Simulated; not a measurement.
# Ge2YbIr2, r2SCAN: a self-consistent calculation at fixed positions

Program: an electronic-structure code (development build), plane waves with its own PAW datasets. The cell is a known structure type with other elements put in, then strained and with its atoms displaced. It was generated, and needn't be a real material.

## Input

Lengths are in Å, energies in eV and positions fractional. Keys for the starting density, mixing and convergence are left out.

```yaml
crystal:
  lattice:
    - [0.036445, 4.180159, 0.052603]
    - [4.169675, 0.036445, -0.095824]
    - [2.216803, 2.045862, -4.964143]
  atoms:
    - { symbol: Ge, position: [0.393807, 0.378122, 0.232552] }
    - { symbol: Ge, position: [0.681178, 0.644334, 0.728108] }
    - { symbol: Yb, position: [0.992519, 0.01141, 0.999035] }
    - { symbol: Ir, position: [0.769107, 0.258175, 0.511554] }
    - { symbol: Ir, position: [0.222967, 0.736683, 0.518103] }
kpoints:
  mp_grid: { grid: [5, 5, 4], shift: [0.0, 0.0, 0.5] }
magnetization:
  spin_polarized: false
scf:
  occupations: { method: fermi_dirac, width: 0.026 }
  lower_state_search: standard
hamiltonian:
  pseudopotentials: { kind: paw }
  xc: r2scan
basis:
  ecutwfc: 500
```

## Result

- Free energy: -46311.7876 eV per cell, -9262.3575 eV per atom (its zero depends on the PAW datasets)
- Energy extrapolated to zero smearing: -46311.7849 eV per cell
- Valence electrons: 86
- k-points at the start of the run: 50
- Spin: not polarised

Electrons near each atom are the smooth valence density's integral over a sphere (radii in Å: Ge 1.40, Yb 1.40, Ir 1.40). The spheres may overlap, only waves up to 11 Å⁻¹ are summed, and the values aren't ionic charges.

| Atom | Electrons |
|---|---|
| Ge 1 | 13.41 |
| Ge 2 | 14.12 |
| Yb 3 | 22.07 |
| Ir 4 | 16.29 |
| Ir 5 | 16.39 |

Long-wave Fourier components of the smooth valence density, as its integral over the cell times exp(-iG·r), in electrons:

| h k l | d, Å | Re | Im |
|---|---|---|---|
| 0 0 1 | 4.937 | -7.51 | 2.68 |
| 0 1 1 | 3.904 | 3.76 | -2.18 |
| 1 0 0 | 3.884 | 9.05 | 4.15 |
| 1 0 1 | 3.813 | -1.31 | 3.10 |
| 0 1 0 | 3.776 | 2.29 | -0.33 |
| 1 1 1 | 2.978 | 15.6 | -2.78 |
| 1 -1 0 | 2.924 | 15.4 | -1.41 |
| 0 1 2 | 2.643 | 26.9 | 1.35 |
| 1 0 -1 | 2.619 | 25.4 | -4.69 |
| 1 -1 -1 | 2.573 | 30.1 | 3.83 |
| 1 1 2 | 2.567 | 33.7 | -2.70 |
| 1 0 2 | 2.554 | 27.7 | 0.72 |
| 1 1 0 | 2.533 | 28.0 | 1.22 |
| 0 1 -1 | 2.526 | 28.8 | -3.51 |

This state isn't known to be the ground state.
